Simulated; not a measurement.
# In4Au2Eu2, r2SCAN: a self-consistent calculation at fixed positions

Program: an electronic-structure code (development build), plane waves with its own PAW datasets. The cell is disordered. It was generated, and needn't be a real material.

## Input

Lengths are in Å, energies in eV and positions fractional. Keys for the starting density, mixing and convergence are left out.

```yaml
crystal:
  lattice:
    - [5.644304, -0.832254, -0.127298]
    - [2.068145, 5.85361, 0.474076]
    - [0.497715, 0.182453, 5.833911]
  atoms:
    - { symbol: In, position: [0.371311, 0.472401, 0.38243] }
    - { symbol: In, position: [0.992179, 0.098169, 0.073392] }
    - { symbol: In, position: [0.378581, 0.940065, 0.780269] }
    - { symbol: In, position: [0.415977, 0.033768, 0.301744] }
    - { symbol: Au, position: [0.024864, 0.685691, 0.939846] }
    - { symbol: Au, position: [0.937802, 0.107182, 0.563484] }
    - { symbol: Eu, position: [0.833153, 0.655375, 0.462391] }
    - { symbol: Eu, position: [0.516305, 0.379346, 0.887577] }
kpoints:
  mp_grid: { grid: [3, 3, 3], shift: [0.5, 0.0, 0.5] }
magnetization:
  spin_polarized: false
scf:
  occupations: { method: fermi_dirac }
  lower_state_search: standard
hamiltonian:
  pseudopotentials: { kind: paw }
  xc: r2scan
basis:
  ecutwfc: 500
```

## Result

- Free energy: -66321.3261 eV per cell, -8290.1658 eV per atom (its zero depends on the PAW datasets)
- Energy extrapolated to zero smearing: -66321.1671 eV per cell
- Valence electrons: 124
- k-points at the start of the run: 14
- Spin: not polarised

Electrons near each atom are the smooth valence density's integral over a sphere (radii in Å: In 1.40, Au 1.40, Eu 1.40). The spheres may overlap, only waves up to 11 Å⁻¹ are summed, and the values aren't ionic charges.

| Atom | Electrons |
|---|---|
| In 1 | 11.56 |
| In 2 | 11.54 |
| In 3 | 11.56 |
| In 4 | 11.61 |
| Au 5 | 17.86 |
| Au 6 | 17.85 |
| Eu 7 | 14.73 |
| Eu 8 | 14.78 |

Long-wave Fourier components of the smooth valence density, as its integral over the cell times exp(-iG·r), in electrons:

| h k l | d, Å | Re | Im |
|---|---|---|---|
| 0 1 0 | 6.065 | 7.44 | 0.34 |
| 0 0 1 | 5.803 | -2.55 | 6.50 |
| 1 0 0 | 5.600 | 10.5 | -3.11 |
| 1 1 0 | 4.553 | 8.58 | 8.23 |
| 0 1 1 | 4.482 | -6.13 | 3.30 |
| 1 0 1 | 4.097 | -1.47 | -8.04 |
| 1 0 -1 | 3.965 | 2.77 | -13.1 |
| 0 1 -1 | 3.953 | -0.84 | 1.48 |
| 1 1 1 | 3.812 | 7.64 | 22.0 |
| 1 -1 0 | 3.782 | 11.1 | -17.0 |
| 1 1 -1 | 3.389 | 6.83 | 1.54 |
| 1 -1 -1 | 3.252 | -15.5 | -9.20 |
| 1 -1 1 | 3.091 | -3.85 | -19.8 |
| 0 2 0 | 3.033 | 13.5 | -22.0 |

This state isn't known to be the ground state.
